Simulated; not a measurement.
# Ca2Ti2O6, r2SCAN: a self-consistent calculation at fixed positions

Program: an electronic-structure code (development build), plane waves with its own PAW datasets. The cell is a known structure type with other elements put in, at an estimated volume. It was generated, and needn't be a real material.

## Input

Lengths are in Å, energies in eV and positions fractional. Keys for the starting density, mixing and convergence are left out.

```yaml
crystal:
  lattice:
    - [3.96496715, 0.0, 3.96496715]
    - [0.0, 3.96496715, 0.0]
    - [3.96496715, 0.0, -3.96496715]
  atoms:
    - { symbol: Ca, position: [0.0, 0.0, 0.0] }
    - { symbol: Ca, position: [0.5, 0.0, 0.5] }
    - { symbol: Ti, position: [0.0, 0.5, 0.5] }
    - { symbol: Ti, position: [0.5, 0.5, 0.0] }
    - { symbol: O, position: [0.25, 0.5, 0.25] }
    - { symbol: O, position: [0.75, 0.5, 0.75] }
    - { symbol: O, position: [0.25, 0.5, 0.75] }
    - { symbol: O, position: [0.75, 0.5, 0.25] }
    - { symbol: O, position: [0.0, 0.0, 0.5] }
    - { symbol: O, position: [0.5, 0.0, 0.0] }
kpoints:
  mp_grid: { grid: [3, 5, 3], shift: [0.0, 0.5, 0.0] }
magnetization:
  spin_polarized: true
scf:
  occupations: { method: fermi_dirac }
hamiltonian:
  pseudopotentials: { kind: paw }
  xc: r2scan
basis:
  ecutwfc: 500
```

## Result

- Free energy: -12081.3361 eV per cell, -1208.1336 eV per atom (its zero depends on the PAW datasets)
- Energy extrapolated to zero smearing: -12081.3361 eV per cell
- Valence electrons: 80
- k-points at the start of the run: 9
- Spin: collinear, with every site's spin moment under 0.01 μB

Electrons near each atom are the smooth valence density's integral over a sphere (radii in Å: Ca 1.40, Ti 1.40, O 0.95). The spheres may overlap, only waves up to 11 Å⁻¹ are summed, and the values aren't ionic charges.

| Atom | Electrons |
|---|---|
| Ca 1 | 8.26 |
| Ca 2 | 8.26 |
| Ti 3 | 11.73 |
| Ti 4 | 11.73 |
| O 5 | 5.73 |
| O 6 | 5.73 |
| O 7 | 5.73 |
| O 8 | 5.73 |
| O 9 | 5.73 |
| O 10 | 5.73 |

Long-wave Fourier components of the smooth valence density, as its integral over the cell times exp(-iG·r), in electrons:

| h k l | d, Å | Re | Im |
|---|---|---|---|
| 1 0 1 | 3.965 | -13.9 | 0.00 |
| 0 1 0 | 3.965 | -13.9 | 0.00 |
| 1 0 -1 | 3.965 | -13.9 | 0.00 |
| 0 0 2 | 2.804 | 15.3 | 0.00 |
| 1 1 1 | 2.804 | 15.3 | 0.00 |
| 1 1 -1 | 2.804 | 15.3 | 0.00 |
| 1 -1 1 | 2.804 | 15.3 | 0.00 |
| 1 -1 -1 | 2.804 | 15.3 | 0.00 |
| 2 0 0 | 2.804 | 15.3 | 0.00 |
| 0 1 2 | 2.289 | 19.1 | 0.00 |
| 0 1 -2 | 2.289 | 19.1 | 0.00 |
| 2 1 0 | 2.289 | 19.1 | 0.00 |
| 2 -1 0 | 2.289 | 19.1 | 0.00 |
| 2 0 2 | 1.982 | 34.4 | 0.00 |

This state isn't known to be the ground state.
